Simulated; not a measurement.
# Ge6Ce2, PBE: a self-consistent calculation at fixed positions

Program: an electronic-structure code (development build), plane waves with its own PAW datasets. The cell is a crystal's, with a point defect. It was generated, and needn't be a real material.

## Input

Lengths are in Å, energies in eV and positions fractional. Keys for the starting density, mixing and convergence are left out.

```yaml
crystal:
  lattice:
    - [-4.002352, 0.050594, 0.043193]
    - [0.052327, -4.112975, 0.015309]
    - [-0.140308, 2.017371, 10.35971]
  atoms:
    - { symbol: Ge, position: [0.499764, 0.118291, 0.258144], spin: 0.6 }
    - { symbol: Ge, position: [0.44159, 0.514478, 0.09476], spin: 0.6 }
    - { symbol: Ge, position: [0.986216, 0.31647, 0.583463], spin: 0.6 }
    - { symbol: Ge, position: [0.519986, 0.935317, 0.783091], spin: 0.6 }
    - { symbol: Ce, position: [0.976077, 0.012677, 0.010798], spin: -0.88 }
    - { symbol: Ge, position: [0.999413, 0.384088, 0.769047], spin: 0.6 }
    - { symbol: Ce, position: [0.007053, 0.701346, 0.352181], spin: 0.88 }
    - { symbol: Ge, position: [0.496752, 0.811773, 0.559853], spin: 0.6 }
kpoints:
  mp_grid: { grid: [5, 5, 2], shift: [0.5, 0.5, 0.0] }
magnetization:
  spin_polarized: true
scf:
  occupations: { method: fermi_dirac }
  lower_state_search: "off"
hamiltonian:
  pseudopotentials: { kind: paw }
  xc: pbe
basis:
  ecutwfc: 420
```

## Result

- Free energy: -38921.8974 eV per cell, -4865.2372 eV per atom (its zero depends on the PAW datasets)
- Valence electrons: 108
- Spin: collinear
- Total spin moment of the cell: about -0.5 μB

Electrons near each atom are the smooth valence density's integral over a sphere (radii in Å: Ge 1.40, Ce 1.40). The spheres may overlap, only waves up to 11 Å⁻¹ are summed, and the values aren't ionic charges. The spin moments are the program's own, from other spheres that don't overlap.

| Atom | Electrons | Spin moment, μB |
|---|---|---|
| Ge 1 | 13.00 | 0.00 |
| Ge 2 | 13.02 | 0.00 |
| Ge 3 | 13.42 | 0.00 |
| Ge 4 | 12.95 | 0.00 |
| Ce 5 | 9.42 | -0.30 |
| Ge 6 | 13.45 | 0.00 |
| Ce 7 | 9.42 | -0.17 |
| Ge 8 | 12.99 | 0.00 |

Long-wave Fourier components of the smooth valence density, as the integral over the cell of the density times exp(-iG·r), in electrons:

| h k l | d, Å | Re | Im |
|---|---|---|---|
| 0 0 1 | 10.365 | -4.97 | 7.71 |
| 0 0 2 | 5.183 | -9.50 | -14.0 |
| 0 1 0 | 4.039 | 3.43 | -3.53 |
| 0 1 -1 | 4.027 | -3.12 | -4.17 |
| 1 0 0 | 4.001 | -7.97 | -1.15 |
| 1 0 1 | 3.760 | -9.74 | 10.3 |
| 1 0 -1 | 3.705 | -1.49 | -15.1 |
| 0 1 1 | 3.546 | 0.68 | -3.31 |
| 0 1 -2 | 3.521 | -0.44 | -0.39 |
| 0 0 3 | 3.455 | -4.08 | -1.38 |
| 1 0 2 | 3.201 | 4.07 | 6.90 |
| 1 0 -2 | 3.134 | 9.72 | -9.50 |
| 0 1 2 | 2.931 | -10.5 | 20.6 |
| 0 1 -3 | 2.908 | -4.47 | -16.2 |

This state isn't known to be the ground state. An open f shell has many self-consistent states, and a run often ends in a higher one.
